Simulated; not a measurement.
# Ca2Al2F10, LDA: a self-consistent calculation at fixed positions

Program: an electronic-structure code (development build), plane waves with its own PAW datasets. The cell is strained, with displaced atoms. It was generated, and needn't be a real material.

## Input

Lengths are in Å, energies in eV and positions fractional. Keys for the starting density, mixing and convergence are left out.

```yaml
crystal:
  lattice:
    - [4.504118, 3.097379, 0.027161]
    - [4.515279, -3.112772, -0.042724]
    - [3.232114, -0.079157, -6.940327]
  atoms:
    - { symbol: Ca, position: [0.552567, 0.45817, 0.745651] }
    - { symbol: Ca, position: [0.430222, 0.538305, 0.256925] }
    - { symbol: Al, position: [0.992941, 0.982045, 0.00704] }
    - { symbol: Al, position: [0.007512, 0.991864, 0.503832] }
    - { symbol: F, position: [0.948458, 0.052658, 0.7463] }
    - { symbol: F, position: [0.039632, 0.95061, 0.252927] }
    - { symbol: F, position: [0.747642, 0.29613, 0.026604] }
    - { symbol: F, position: [0.714758, 0.280238, 0.473105] }
    - { symbol: F, position: [0.272924, 0.713832, 0.988263] }
    - { symbol: F, position: [0.297562, 0.747724, 0.537888] }
    - { symbol: F, position: [0.740236, 0.803057, 0.10743] }
    - { symbol: F, position: [0.209792, 0.227235, 0.401114] }
    - { symbol: F, position: [0.236043, 0.204083, 0.873753] }
    - { symbol: F, position: [0.807177, 0.745994, 0.604918] }
kpoints:
  mp_grid: { grid: [4, 4, 3], shift: [0.0, 0.5, 0.5] }
magnetization:
  spin_polarized: false
scf:
  occupations: { method: methfessel_paxton, width: 0.0255 }
  lower_state_search: "off"
hamiltonian:
  pseudopotentials: { kind: paw }
  xc: lda
basis:
  ecutwfc: 420
```

## Result

- Free energy: -12532.4204 eV per cell, -895.1729 eV per atom (its zero depends on the PAW datasets)
- Energy extrapolated to zero smearing: -12532.4204 eV per cell
- Valence electrons: 96
- k-points at the start of the run: 24
- Spin: not polarised

Electrons near each atom are the smooth valence density's integral over a sphere (radii in Å: Ca 1.40, Al 1.40, F 0.96). The spheres may overlap, only waves up to 11 Å⁻¹ are summed, and the values aren't ionic charges.

| Atom | Electrons |
|---|---|
| Ca 1 | 8.46 |
| Ca 2 | 8.47 |
| Al 3 | 4.38 |
| Al 4 | 4.53 |
| F 5 | 6.75 |
| F 6 | 6.74 |
| F 7 | 6.74 |
| F 8 | 6.74 |
| F 9 | 6.78 |
| F 10 | 6.78 |
| F 11 | 6.73 |
| F 12 | 6.75 |
| F 13 | 6.70 |
| F 14 | 6.73 |

Long-wave Fourier components of the smooth valence density, as its integral over the cell times exp(-iG·r), in electrons:

| h k l | d, Å | Re | Im |
|---|---|---|---|
| 0 0 1 | 6.934 | -1.52 | 0.64 |
| 1 0 0 | 4.958 | 0.88 | -0.28 |
| 0 1 0 | 4.929 | 0.50 | 0.04 |
| 0 1 1 | 4.663 | 4.79 | 0.41 |
| 1 0 1 | 4.587 | -4.30 | 1.14 |
| 1 1 1 | 4.436 | 2.43 | -0.24 |
| 1 1 0 | 4.085 | 28.5 | -2.35 |
| 1 0 -1 | 3.641 | 2.67 | 0.29 |
| 0 1 -1 | 3.582 | -3.17 | 0.89 |
| 0 0 2 | 3.467 | 3.90 | -1.76 |
| 1 1 2 | 3.465 | 0.91 | -4.56 |
| 0 1 2 | 3.289 | 21.9 | 1.75 |
| 1 0 2 | 3.228 | 18.9 | 1.51 |
| 1 -1 0 | 3.104 | 19.7 | 0.12 |

This state isn't known to be the ground state.
